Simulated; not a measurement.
# YGe2Rh2, a composed functional: a self-consistent calculation at fixed positions

Program: an electronic-structure code (development build), plane waves with its own PAW datasets. The cell is strained, with displaced atoms. It was generated, and needn't be a real material.

## Input

Lengths are in Å, energies in eV and positions fractional. Keys for the starting density, mixing and convergence are left out.

```yaml
crystal:
  lattice:
    - [0.00027, 4.164354, -0.020992]
    - [4.080955, 0.00027, -0.026077]
    - [2.073048, 2.108423, -5.194331]
  atoms:
    - { symbol: "Y", position: [0.008849, 0.977993, 0.005598] }
    - { symbol: Ge, position: [0.365093, 0.32786, 0.25442] }
    - { symbol: Ge, position: [0.647751, 0.632033, 0.762987] }
    - { symbol: Rh, position: [0.756421, 0.258101, 0.484874] }
    - { symbol: Rh, position: [0.224892, 0.744574, 0.491788] }
kpoints:
  mp_grid: { grid: [5, 5, 4], shift: [0.5, 0.5, 0.5] }
magnetization:
  spin_polarized: false
scf:
  occupations: { method: fermi_dirac }
  lower_state_search: "off"
hamiltonian:
  pseudopotentials: { kind: paw }
  xc: { exchange: { b88: 0.72, rpbe: 0.28 }, correlation: pbe }
basis:
  ecutwfc: 420
```

## Result

- Free energy: -25306.7454 eV per cell, -5061.3491 eV per atom (its zero depends on the PAW datasets)
- Energy extrapolated to zero smearing: -25306.7019 eV per cell
- Valence electrons: 73
- k-points at the start of the run: 50
- Spin: not polarised

Electrons near each atom are the smooth valence density's integral over a sphere (radii in Å: Y 1.40, Ge 1.40, Rh 1.40). The spheres may overlap, only waves up to 11 Å⁻¹ are summed, and the values aren't ionic charges.

| Atom | Electrons |
|---|---|
| Y 1 | 8.86 |
| Ge 2 | 13.62 |
| Ge 3 | 13.39 |
| Rh 4 | 16.49 |
| Rh 5 | 16.55 |

Long-wave Fourier components of the smooth valence density, as its integral over the cell times exp(-iG·r), in electrons:

| h k l | d, Å | Re | Im |
|---|---|---|---|
| 0 0 1 | 5.170 | -19.9 | -2.45 |
| 1 0 1 | 3.876 | -12.6 | 0.76 |
| 1 0 0 | 3.849 | -4.59 | 0.33 |
| 0 1 1 | 3.812 | -11.0 | -0.58 |
| 0 1 0 | 3.780 | -6.98 | -0.64 |
| 1 1 1 | 2.915 | 2.51 | -1.77 |
| 1 -1 0 | 2.914 | 2.75 | -5.55 |
| 1 0 2 | 2.668 | 16.0 | -1.93 |
| 0 1 2 | 2.650 | 14.0 | 0.47 |
| 1 0 -1 | 2.642 | 15.7 | 0.15 |
| 0 1 -1 | 2.617 | 19.5 | 3.22 |
| 0 0 2 | 2.585 | 5.01 | 4.36 |
| 1 1 2 | 2.557 | 27.8 | 3.50 |
| 1 -1 -1 | 2.541 | 24.0 | -0.93 |

This state isn't known to be the ground state.
